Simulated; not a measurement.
# Se4Tb2Rb2, a composed functional: a self-consistent calculation at fixed positions

Program: an electronic-structure code (development build), plane waves with its own PAW datasets. The cell is strained, with displaced atoms. It was generated, and needn't be a real material.

## Input

Lengths are in Å, energies in eV and positions fractional. Keys for the starting density, mixing and convergence are left out.

```yaml
crystal:
  lattice:
    - [6.534275, 3.758118, 0.035901]
    - [-2.183984, 3.768323, -0.012909]
    - [2.223648, 1.251183, 8.052208]
  atoms:
    - { symbol: Se, position: [0.265318, 0.544621, 0.718002] }
    - { symbol: Se, position: [0.770334, 0.030986, 0.695901] }
    - { symbol: Se, position: [0.222162, 0.041625, 0.287564] }
    - { symbol: Se, position: [0.738813, 0.468838, 0.277875] }
    - { symbol: Tb, position: [0.03095, 0.482243, 0.462002] }
    - { symbol: Tb, position: [0.484674, 0.996885, 0.485867] }
    - { symbol: Rb, position: [0.024054, 0.024374, 0.005783] }
    - { symbol: Rb, position: [0.479795, 0.563923, 0.978732] }
kpoints:
  mp_grid: { grid: [3, 4, 3], shift: [0.5, 0.5, 0.0] }
magnetization:
  spin_polarized: false
scf:
  occupations: { method: fermi_dirac }
  lower_state_search: standard
hamiltonian:
  pseudopotentials: { kind: paw }
  xc: { exchange: r2scan, correlation: pbe }
basis:
  ecutwfc: 500
```

## Result

- Free energy: -48380.8231 eV per cell, -6047.6029 eV per atom (its zero depends on the PAW datasets)
- Energy extrapolated to zero smearing: -48380.7883 eV per cell
- Valence electrons: 120
- k-points at the start of the run: 18
- Spin: not polarised

Electrons near each atom are the smooth valence density's integral over a sphere (radii in Å: Se 1.40, Tb 1.40, Rb 1.40). The spheres may overlap, only waves up to 11 Å⁻¹ are summed, and the values aren't ionic charges.

| Atom | Electrons |
|---|---|
| Se 1 | 15.09 |
| Se 2 | 14.99 |
| Se 3 | 15.25 |
| Se 4 | 15.06 |
| Tb 5 | 16.63 |
| Tb 6 | 16.53 |
| Rb 7 | 7.51 |
| Rb 8 | 7.50 |

Long-wave Fourier components of the smooth valence density, as its integral over the cell times exp(-iG·r), in electrons:

| h k l | d, Å | Re | Im |
|---|---|---|---|
| 0 0 1 | 8.040 | -32.7 | -5.26 |
| 1 0 0 | 7.175 | 1.79 | -6.70 |
| 1 0 1 | 6.420 | 0.08 | -3.14 |
| 1 0 -1 | 4.687 | -0.31 | 5.63 |
| 0 1 0 | 4.355 | 0.54 | -4.85 |
| 1 0 2 | 4.081 | 3.39 | -1.99 |
| 0 0 2 | 4.020 | -8.67 | 6.97 |
| 0 1 -1 | 3.839 | 5.02 | 2.59 |
| 0 1 1 | 3.820 | -9.79 | 4.99 |
| 2 0 1 | 3.729 | -15.7 | -1.45 |
| 1 -1 0 | 3.725 | -15.3 | 6.66 |
| 1 1 0 | 3.721 | -5.43 | -4.54 |
| 1 -1 1 | 3.614 | -11.3 | -4.05 |
| 1 1 1 | 3.594 | -12.5 | 6.94 |

This state isn't known to be the ground state.
